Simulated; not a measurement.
# In2Na2, PBE: a self-consistent calculation at fixed positions

Program: an electronic-structure code (development build), plane waves with its own PAW datasets. The cell is strained, with displaced atoms. It was generated, and needn't be a real material.

## Input

Lengths are in Å, energies in eV and positions fractional. Keys for the starting density, mixing and convergence are left out.

```yaml
crystal:
  lattice:
    - [-0.10091, 3.637448, 3.660678]
    - [3.691571, -0.11545, 3.675218]
    - [3.707295, 3.667712, -0.131174]
  atoms:
    - { symbol: In, position: [0.991268, 0.005722, 0.997628] }
    - { symbol: In, position: [0.244176, 0.251757, 0.251352] }
    - { symbol: Na, position: [0.498835, 0.49815, 0.494021] }
    - { symbol: Na, position: [0.765106, 0.735361, 0.762148] }
kpoints:
  mp_grid: { grid: [4, 4, 4], shift: [0.0, 0.5, 0.0] }
magnetization:
  spin_polarized: false
scf:
  occupations: { method: fermi_dirac }
  lower_state_search: "off"
hamiltonian:
  pseudopotentials: { kind: paw }
  xc: pbe
basis:
  ecutwfc: 420
```

## Result

- Free energy: -14169.1088 eV per cell, -3542.2772 eV per atom (its zero depends on the PAW datasets)
- Energy extrapolated to zero smearing: -14169.0914 eV per cell
- Valence electrons: 44
- k-points at the start of the run: 32
- Spin: not polarised

Electrons near each atom are the smooth valence density's integral over a sphere (radii in Å: In 1.40, Na 1.40). The spheres may overlap, only waves up to 11 Å⁻¹ are summed, and the values aren't ionic charges.

| Atom | Electrons |
|---|---|
| In 1 | 11.40 |
| In 2 | 11.40 |
| Na 3 | 8.28 |
| Na 4 | 8.29 |

Long-wave Fourier components of the smooth valence density, as its integral over the cell times exp(-iG·r), in electrons:

| h k l | d, Å | Re | Im |
|---|---|---|---|
| 0 0 1 | 4.375 | 2.80 | -2.46 |
| 0 1 0 | 4.352 | 1.48 | -2.76 |
| 1 0 0 | 4.327 | 3.33 | -1.82 |
| 1 1 1 | 4.174 | 1.42 | 2.09 |
| 0 1 1 | 3.748 | -0.01 | 0.24 |
| 1 1 0 | 3.730 | 0.00 | 0.10 |
| 1 0 1 | 3.707 | 0.08 | 1.93 |
| 1 0 -1 | 2.687 | 26.1 | 0.27 |
| 0 1 -1 | 2.683 | 26.1 | 0.53 |
| 1 -1 0 | 2.667 | 25.9 | -0.27 |
| 1 1 2 | 2.605 | 25.4 | -0.01 |
| 1 2 1 | 2.603 | 25.5 | 0.53 |
| 2 1 1 | 2.579 | 25.2 | 0.24 |
| 1 1 -1 | 2.289 | -0.43 | 0.32 |

This state isn't known to be the ground state.
